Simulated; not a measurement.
# Cl2O5Sr3Co2, a composed functional: a self-consistent calculation at fixed positions

Program: an electronic-structure code (development build), plane waves with its own PAW datasets. The cell is a slab in vacuum. It was generated, and needn't be a real material.

## Input

Lengths are in Å, energies in eV and positions fractional. Keys for the starting density, mixing and convergence are left out.

```yaml
crystal:
  lattice:
    - [3.786785, 0.0, 0.0]
    - [2.088467, -12.021892, 0.0]
    - [0.0, 0.0, 20.34735998]
  atoms:
    - { symbol: Cl, position: [0.25892, 0.437088, 0.51905373] }
    - { symbol: Cl, position: [0.691101, 0.609432, 0.41774461] }
    - { symbol: O, position: [0.507274, 0.026537, 0.56845864] }
    - { symbol: Sr, position: [0.017538, 0.012805, 0.47200311] }
    - { symbol: Sr, position: [0.148376, 0.714129, 0.49301478] }
    - { symbol: Sr, position: [0.866568, 0.335217, 0.44228366] }
    - { symbol: Co, position: [0.44275, 0.187377, 0.55526845] }
    - { symbol: Co, position: [0.575618, 0.889858, 0.58225539] }
    - { symbol: O, position: [0.099022, 0.859161, 0.58198809] }
    - { symbol: O, position: [0.586032, 0.847593, 0.49293362] }
    - { symbol: O, position: [0.891917, 0.203393, 0.54563702] }
    - { symbol: O, position: [0.384731, 0.194178, 0.45500797] }
kpoints:
  mp_grid: { grid: [5, 2, 1], shift: [0.0, 0.0, 0.0] }
magnetization:
  spin_polarized: false
scf:
  occupations: { method: cold, width: 0.0513 }
  lower_state_search: "off"
hamiltonian:
  pseudopotentials: { kind: paw }
  xc: { exchange: r2scan, correlation: pbe }
efield:
  axis: 3
  dipole_correction: true
  amplitude: 0.0
basis:
  ecutwfc: 500
```

## Result

- Free energy: -25942.5745 eV per cell, -2161.8812 eV per atom (its zero depends on the PAW datasets)
- Energy extrapolated to zero smearing: -25942.5765 eV per cell
- Valence electrons: 108
- k-points at the start of the run: 6
- Spin: not polarised

Electrons near each atom are the smooth valence density's integral over a sphere (radii in Å: Cl 1.28, O 0.95, Sr 1.40, Co 1.39). The spheres may overlap, only waves up to 11 Å⁻¹ are summed, and the values aren't ionic charges.

| Atom | Electrons |
|---|---|
| Cl 1 | 6.31 |
| Cl 2 | 6.32 |
| O 3 | 5.75 |
| Sr 4 | 7.96 |
| Sr 5 | 8.10 |
| Sr 6 | 8.09 |
| Co 7 | 16.90 |
| Co 8 | 17.64 |
| O 9 | 5.66 |
| O 10 | 5.67 |
| O 11 | 5.69 |
| O 12 | 5.60 |

Long-wave Fourier components of the smooth valence density, as its integral over the cell times exp(-iG·r), in electrons:

| h k l | d, Å | Re | Im |
|---|---|---|---|
| 0 0 1 | 20.347 | -100 | 11.2 |
| 0 1 0 | 12.022 | 26.8 | -5.48 |
| 0 1 1 | 10.350 | -26.0 | 20.6 |
| 0 1 -1 | 10.350 | -22.8 | -8.43 |
| 0 0 2 | 10.174 | 78.3 | -19.7 |
| 0 1 2 | 7.766 | 19.8 | -32.1 |
| 0 1 -2 | 7.766 | 15.7 | 17.4 |
| 0 0 3 | 6.782 | -48.7 | 23.3 |
| 0 2 0 | 6.011 | -12.6 | 6.91 |
| 0 1 3 | 5.907 | -9.39 | 35.9 |
| 0 1 -3 | 5.907 | -7.55 | -19.9 |
| 0 2 1 | 5.765 | 4.98 | -5.95 |
| 0 2 -1 | 5.765 | 19.5 | -5.37 |
| 0 2 2 | 5.175 | 0.32 | 3.11 |

This state isn't known to be the ground state.
